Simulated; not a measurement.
# As8Ag4Nd4, a composed functional: a self-consistent calculation at fixed positions

Program: an electronic-structure code (development build), plane waves with its own PAW datasets. The cell is a slab in vacuum. It was generated, and needn't be a real material.

## Input

Lengths are in Å, energies in eV and positions fractional. Keys for the starting density, mixing and convergence are left out.

```yaml
crystal:
  lattice:
    - [3.995573, 0.0, 0.0]
    - [-0.000591, -10.397338, 0.0]
    - [0.0, 0.0, 23.34293799]
  atoms:
    - { symbol: As, position: [0.277422, 0.160927, 0.36413583] }
    - { symbol: As, position: [0.306861, 0.190923, 0.54628467] }
    - { symbol: As, position: [0.7552, 0.810242, 0.45372055] }
    - { symbol: As, position: [0.711501, 0.824254, 0.63203545] }
    - { symbol: Ag, position: [0.286328, 0.995554, 0.44701991] }
    - { symbol: Ag, position: [0.225489, 0.997348, 0.60910339] }
    - { symbol: Ag, position: [0.766902, 0.986368, 0.3663838] }
    - { symbol: Ag, position: [0.754098, 0.999792, 0.54384638] }
    - { symbol: Nd, position: [0.26922, 0.721296, 0.37641611] }
    - { symbol: Nd, position: [0.247485, 0.72356, 0.53438502] }
    - { symbol: Nd, position: [0.737333, 0.275062, 0.4511815] }
    - { symbol: Nd, position: [0.699175, 0.272455, 0.63586418] }
    - { symbol: As, position: [0.201207, 0.49099, 0.45145093] }
    - { symbol: As, position: [0.236853, 0.487846, 0.62662373] }
    - { symbol: As, position: [0.771654, 0.512307, 0.3707081] }
    - { symbol: As, position: [0.801921, 0.490844, 0.53436786] }
kpoints:
  mp_grid: { grid: [5, 2, 1], shift: [0.0, 0.5, 0.0] }
magnetization:
  spin_polarized: false
scf:
  occupations: { method: fermi_dirac }
  lower_state_search: "off"
hamiltonian:
  pseudopotentials: { kind: paw }
  xc: { exchange: { b88: 0.18, rpw86: 0.82 }, correlation: pbesol }
efield:
  axis: 3
  dipole_correction: true
basis:
  ecutwfc: 420
```

## Result

- Free energy: -99272.3372 eV per cell, -6204.5211 eV per atom (its zero depends on the PAW datasets)
- Energy extrapolated to zero smearing: -99271.2484 eV per cell
- Valence electrons: 252
- k-points at the start of the run: 5
- Spin: not polarised

Electrons near each atom are the smooth valence density's integral over a sphere (radii in Å: As 1.40, Ag 1.40, Nd 1.40). The spheres may overlap, only waves up to 11 Å⁻¹ are summed, and the values aren't ionic charges.

| Atom | Electrons |
|---|---|
| As 1 | 13.96 |
| As 2 | 14.20 |
| As 3 | 14.28 |
| As 4 | 13.85 |
| Ag 5 | 18.19 |
| Ag 6 | 18.29 |
| Ag 7 | 18.11 |
| Ag 8 | 18.28 |
| Nd 9 | 11.61 |
| Nd 10 | 11.55 |
| Nd 11 | 11.55 |
| Nd 12 | 11.56 |
| As 13 | 14.17 |
| As 14 | 13.88 |
| As 15 | 14.01 |
| As 16 | 14.05 |

Long-wave Fourier components of the smooth valence density, as the integral over the cell of the density times exp(-iG·r), in electrons:

| h k l | d, Å | Re | Im |
|---|---|---|---|
| 0 0 1 | 23.343 | -206 | -5.31 |
| 0 0 2 | 11.671 | 98.1 | 6.29 |
| 0 1 0 | 10.397 | 31.9 | 1.35 |
| 0 1 1 | 9.498 | -22.8 | -3.95 |
| 0 1 -1 | 9.498 | -29.0 | 0.43 |
| 0 0 3 | 7.781 | 8.55 | -2.27 |
| 0 1 2 | 7.764 | 5.90 | 2.39 |
| 0 1 -2 | 7.764 | 16.8 | 2.13 |
| 0 1 3 | 6.230 | 11.0 | 4.37 |
| 0 1 -3 | 6.230 | -2.81 | -7.64 |
| 0 0 4 | 5.836 | -60.0 | -3.22 |
| 0 2 0 | 5.199 | 44.7 | 5.20 |
| 0 1 4 | 5.089 | -21.1 | -11.5 |
| 0 1 -4 | 5.089 | -6.20 | 11.3 |

This state isn't known to be the ground state. Spin polarisation was switched off, and a magnetic state may lie much lower.
